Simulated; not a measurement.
# ZrFe2AsTl, PBE: a self-consistent calculation at fixed positions

Program: an electronic-structure code (development build), plane waves with its own PAW datasets. The cell is a crystal's, with a point defect. It was generated, and needn't be a real material.

## Input

Lengths are in Å, energies in eV and positions fractional. Keys for the starting density, mixing and convergence are left out.

```yaml
crystal:
  lattice:
    - [-0.033405, 3.851961, 0.0111]
    - [3.837151, -0.033405, 0.035459]
    - [1.846842, 1.892052, -6.008893]
  atoms:
    - { symbol: Zr, position: [0.008131, 0.989576, 0.010134] }
    - { symbol: Fe, position: [0.237609, 0.744311, 0.492009] }
    - { symbol: Fe, position: [0.738984, 0.237077, 0.497254] }
    - { symbol: As, position: [0.36522, 0.380951, 0.28309] }
    - { symbol: Tl, position: [0.652445, 0.630656, 0.735676] }
kpoints:
  mp_grid: { grid: [5, 5, 3], shift: [0.5, 0.5, 0.5] }
magnetization:
  spin_polarized: false
scf:
  occupations: { method: fermi_dirac }
  lower_state_search: "off"
hamiltonian:
  pseudopotentials: { kind: paw }
  xc: pbe
basis:
  ecutwfc: 420
```

## Result

- Free energy: -29442.9816 eV per cell, -5888.5963 eV per atom (its zero depends on the PAW datasets)
- Energy extrapolated to zero smearing: -29442.8589 eV per cell
- Valence electrons: 72
- k-points at the start of the run: 38
- Spin: not polarised

Electrons near each atom are the smooth valence density's integral over a sphere (radii in Å: Zr 1.40, Fe 1.40, As 1.40, Tl 1.40). The spheres may overlap, only waves up to 11 Å⁻¹ are summed, and the values aren't ionic charges.

| Atom | Electrons |
|---|---|
| Zr 1 | 9.74 |
| Fe 2 | 16.18 |
| Fe 3 | 16.12 |
| As 4 | 14.51 |
| Tl 5 | 11.82 |

Long-wave Fourier components of the smooth valence density, as its integral over the cell times exp(-iG·r), in electrons:

| h k l | d, Å | Re | Im |
|---|---|---|---|
| 0 0 1 | 6.031 | -23.3 | -3.80 |
| 0 1 0 | 3.675 | -6.24 | -1.06 |
| 1 0 0 | 3.675 | -5.00 | -2.00 |
| 1 0 1 | 3.663 | -6.49 | 2.78 |
| 0 1 1 | 3.636 | -4.34 | 3.47 |
| 0 0 2 | 3.016 | 12.7 | 3.69 |
| 0 1 -1 | 2.801 | 17.3 | -0.94 |
| 1 0 -1 | 2.790 | 19.4 | -1.46 |
| 1 0 2 | 2.773 | 19.1 | -1.29 |
| 0 1 2 | 2.750 | 18.9 | -1.01 |
| 1 -1 0 | 2.742 | -1.03 | -0.85 |
| 1 1 1 | 2.695 | -0.94 | -6.26 |
| 1 -1 1 | 2.505 | 24.1 | -3.09 |
| 1 -1 -1 | 2.488 | 20.9 | 2.41 |

This state isn't known to be the ground state.
